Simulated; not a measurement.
# PbO6MgSr2, PBE: a self-consistent calculation at fixed positions

Program: an electronic-structure code (development build), plane waves with its own PAW datasets. The cell is a known structure type with other elements put in, at an estimated volume. It was generated, and needn't be a real material.

## Input

Lengths are in Å, energies in eV and positions fractional. Keys for the starting density, mixing and convergence are left out.

```yaml
crystal:
  lattice:
    - [0.0, 5.75263, 0.0]
    - [5.75263, 0.0, 0.0]
    - [2.876315, 2.876315, -4.090905]
  atoms:
    - { symbol: Pb, position: [0.0, 0.0, 0.0] }
    - { symbol: O, position: [0.2466, 0.2466, 0.0] }
    - { symbol: O, position: [0.2466, 0.7534, 0.0] }
    - { symbol: O, position: [0.7534, 0.7534, 0.0] }
    - { symbol: O, position: [0.7534, 0.2466, 0.0] }
    - { symbol: Mg, position: [0.5, 0.5, 0.0] }
    - { symbol: O, position: [0.2471, 0.2471, 0.5058] }
    - { symbol: O, position: [0.7529, 0.7529, 0.4942] }
    - { symbol: Sr, position: [0.75, 0.25, 0.5] }
    - { symbol: Sr, position: [0.25, 0.75, 0.5] }
kpoints:
  mp_grid: { grid: [4, 4, 5], shift: [0.5, 0.5, 0.0] }
magnetization:
  spin_polarized: false
scf:
  occupations: { method: fermi_dirac }
  lower_state_search: "off"
hamiltonian:
  pseudopotentials: { kind: paw }
  xc: pbe
basis:
  ecutwfc: 420
```

## Result

- Free energy: -24325.0053 eV per cell, -2432.5005 eV per atom (its zero depends on the PAW datasets)
- Energy extrapolated to zero smearing: -24324.8563 eV per cell
- Valence electrons: 80
- k-points at the start of the run: 26
- Spin: not polarised

Electrons near each atom are the smooth valence density's integral over a sphere (radii in Å: Pb 1.40, O 0.95, Mg 1.40, Sr 1.40). The spheres may overlap, only waves up to 11 Å⁻¹ are summed, and the values aren't ionic charges.

| Atom | Electrons |
|---|---|
| Pb 1 | 12.96 |
| O 2 | 5.65 |
| O 3 | 5.65 |
| O 4 | 5.65 |
| O 5 | 5.65 |
| Mg 6 | 9.72 |
| O 7 | 5.65 |
| O 8 | 5.65 |
| Sr 9 | 7.98 |
| Sr 10 | 7.98 |

Long-wave Fourier components of the smooth valence density, as its integral over the cell times exp(-iG·r), in electrons:

| h k l | d, Å | Re | Im |
|---|---|---|---|
| 0 1 0 | 4.706 | 2.64 | 0.00 |
| 0 1 1 | 4.706 | 2.64 | 0.00 |
| 1 0 0 | 4.706 | 2.64 | 0.00 |
| 1 0 1 | 4.706 | 2.64 | 0.00 |
| 0 0 1 | 4.091 | 15.5 | 0.00 |
| 1 1 1 | 4.068 | 15.5 | 0.00 |
| 1 -1 0 | 4.068 | 15.5 | 0.00 |
| 1 1 0 | 2.885 | 14.1 | 0.00 |
| 1 1 2 | 2.885 | 14.1 | 0.00 |
| 1 -1 1 | 2.885 | 14.1 | 0.00 |
| 1 -1 -1 | 2.885 | 14.1 | 0.00 |
| 0 2 1 | 2.876 | 14.1 | 0.00 |
| 2 0 1 | 2.876 | 14.1 | 0.00 |
| 0 1 2 | 2.464 | -0.59 | 0.00 |

This state isn't known to be the ground state.
